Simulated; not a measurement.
# TiNa15F16, r2SCAN: a self-consistent calculation at fixed positions

Program: an electronic-structure code (development build), plane waves with its own PAW datasets. The cell is a crystal's, with a point defect. It was generated, and needn't be a real material.

## Input

Lengths are in Å, energies in eV and positions fractional. Keys for the starting density, mixing and convergence are left out.

```yaml
crystal:
  lattice:
    - [-4.64919124, 4.64919124, 4.64919124]
    - [4.64919124, -4.64919124, 4.64919124]
    - [4.64919124, 4.64919124, -4.64919124]
  atoms:
    - { symbol: Ti, position: [0.0, 0.0, 0.0], spin: 2.0 }
    - { symbol: Na, position: [0.0, 0.25, 0.75] }
    - { symbol: Na, position: [0.0, 0.5, 0.5] }
    - { symbol: Na, position: [0.0, 0.75, 0.25] }
    - { symbol: Na, position: [0.25, 0.0, 0.75] }
    - { symbol: Na, position: [0.25, 0.25, 0.5] }
    - { symbol: Na, position: [0.25, 0.5, 0.25] }
    - { symbol: Na, position: [0.25, 0.75, 0.0] }
    - { symbol: Na, position: [0.5, 0.0, 0.5] }
    - { symbol: Na, position: [0.5, 0.25, 0.25] }
    - { symbol: Na, position: [0.5, 0.5, 0.0] }
    - { symbol: Na, position: [0.5, 0.75, 0.75] }
    - { symbol: Na, position: [0.75, 0.0, 0.25] }
    - { symbol: Na, position: [0.75, 0.25, 0.0] }
    - { symbol: Na, position: [0.75, 0.5, 0.75] }
    - { symbol: Na, position: [0.75, 0.75, 0.5] }
    - { symbol: F, position: [0.5, 0.5, 0.5] }
    - { symbol: F, position: [0.5, 0.75, 0.25] }
    - { symbol: F, position: [0.5, 0.0, 0.0] }
    - { symbol: F, position: [0.5, 0.25, 0.75] }
    - { symbol: F, position: [0.75, 0.5, 0.25] }
    - { symbol: F, position: [0.75, 0.75, 0.0] }
    - { symbol: F, position: [0.75, 0.0, 0.75] }
    - { symbol: F, position: [0.75, 0.25, 0.5] }
    - { symbol: F, position: [0.0, 0.5, 0.0] }
    - { symbol: F, position: [0.0, 0.75, 0.75] }
    - { symbol: F, position: [0.0, 0.0, 0.5] }
    - { symbol: F, position: [0.0, 0.25, 0.25] }
    - { symbol: F, position: [0.25, 0.5, 0.75] }
    - { symbol: F, position: [0.25, 0.75, 0.5] }
    - { symbol: F, position: [0.25, 0.0, 0.25] }
    - { symbol: F, position: [0.25, 0.25, 0.0] }
kpoints:
  mp_grid: { grid: [3, 3, 3], shift: [0.0, 0.0, 0.0] }
magnetization:
  spin_polarized: true
scf:
  occupations: { method: gaussian, width: 0.0855 }
hamiltonian:
  pseudopotentials: { kind: paw }
  xc: r2scan
basis:
  ecutwfc: 500
total_charge: 1
```

## Result

- Free energy: -37841.4362 eV per cell, -1182.5449 eV per atom (its zero depends on the PAW datasets)
- Energy extrapolated to zero smearing: -37841.4362 eV per cell
- Valence electrons: 258
- k-points at the start of the run: 14 (the crystal's symmetry wasn't imposed)
- Spin: collinear

Electrons near each atom are the smooth valence density's integral over a sphere (radii in Å: Ti 1.40, Na 1.40, F 0.96). The spheres may overlap, only waves up to 11 Å⁻¹ are summed, and the values aren't ionic charges. The spin moments are the program's own, from other spheres that don't overlap.

| Atom | Electrons | Spin moment, μB |
|---|---|---|
| Ti 1 | 10.53 | 1.52 |
| Na 2 | 8.42 | 0.00 |
| Na 3 | 8.41 | 0.00 |
| Na 4 | 8.42 | 0.00 |
| Na 5 | 8.42 | 0.00 |
| Na 6 | 8.42 | 0.00 |
| Na 7 | 8.42 | 0.00 |
| Na 8 | 8.42 | 0.00 |
| Na 9 | 8.41 | 0.00 |
| Na 10 | 8.42 | 0.00 |
| Na 11 | 8.41 | 0.00 |
| Na 12 | 8.42 | 0.00 |
| Na 13 | 8.42 | 0.00 |
| Na 14 | 8.42 | 0.00 |
| Na 15 | 8.42 | 0.00 |
| Na 16 | 8.42 | 0.00 |
| F 17 | 6.74 | 0.00 |
| F 18 | 6.74 | 0.00 |
| F 19 | 6.74 | 0.00 |
| F 20 | 6.74 | 0.00 |
| F 21 | 6.74 | 0.00 |
| F 22 | 6.73 | 0.01 |
| F 23 | 6.73 | 0.01 |
| F 24 | 6.74 | 0.00 |
| F 25 | 6.74 | 0.00 |
| F 26 | 6.73 | 0.01 |
| F 27 | 6.74 | 0.00 |
| F 28 | 6.73 | 0.01 |
| F 29 | 6.74 | 0.00 |
| F 30 | 6.74 | 0.00 |
| F 31 | 6.73 | 0.01 |
| F 32 | 6.73 | 0.01 |

Long-wave Fourier components of the smooth valence density, as its integral over the cell times exp(-iG·r), in electrons:

| h k l | d, Å | Re | Im |
|---|---|---|---|
| 0 0 1 | 6.575 | 2.02 | 0.00 |
| 0 1 0 | 6.575 | 2.04 | 0.00 |
| 0 1 -1 | 6.575 | 2.04 | 0.00 |
| 1 0 0 | 6.575 | 2.02 | 0.00 |
| 1 0 -1 | 6.575 | 2.02 | 0.00 |
| 1 -1 0 | 6.575 | 2.04 | 0.00 |
| 1 1 -1 | 4.649 | 1.48 | 0.00 |
| 1 -1 1 | 4.649 | 1.49 | 0.00 |
| 1 -1 -1 | 4.649 | 1.48 | 0.00 |
| 0 1 1 | 3.796 | 1.33 | 0.00 |
| 0 1 -2 | 3.796 | 1.33 | 0.00 |
| 1 0 1 | 3.796 | 1.29 | 0.00 |
| 1 0 -2 | 3.796 | 1.29 | 0.00 |
| 1 -2 0 | 3.796 | 1.37 | 0.00 |

This state isn't known to be the ground state.
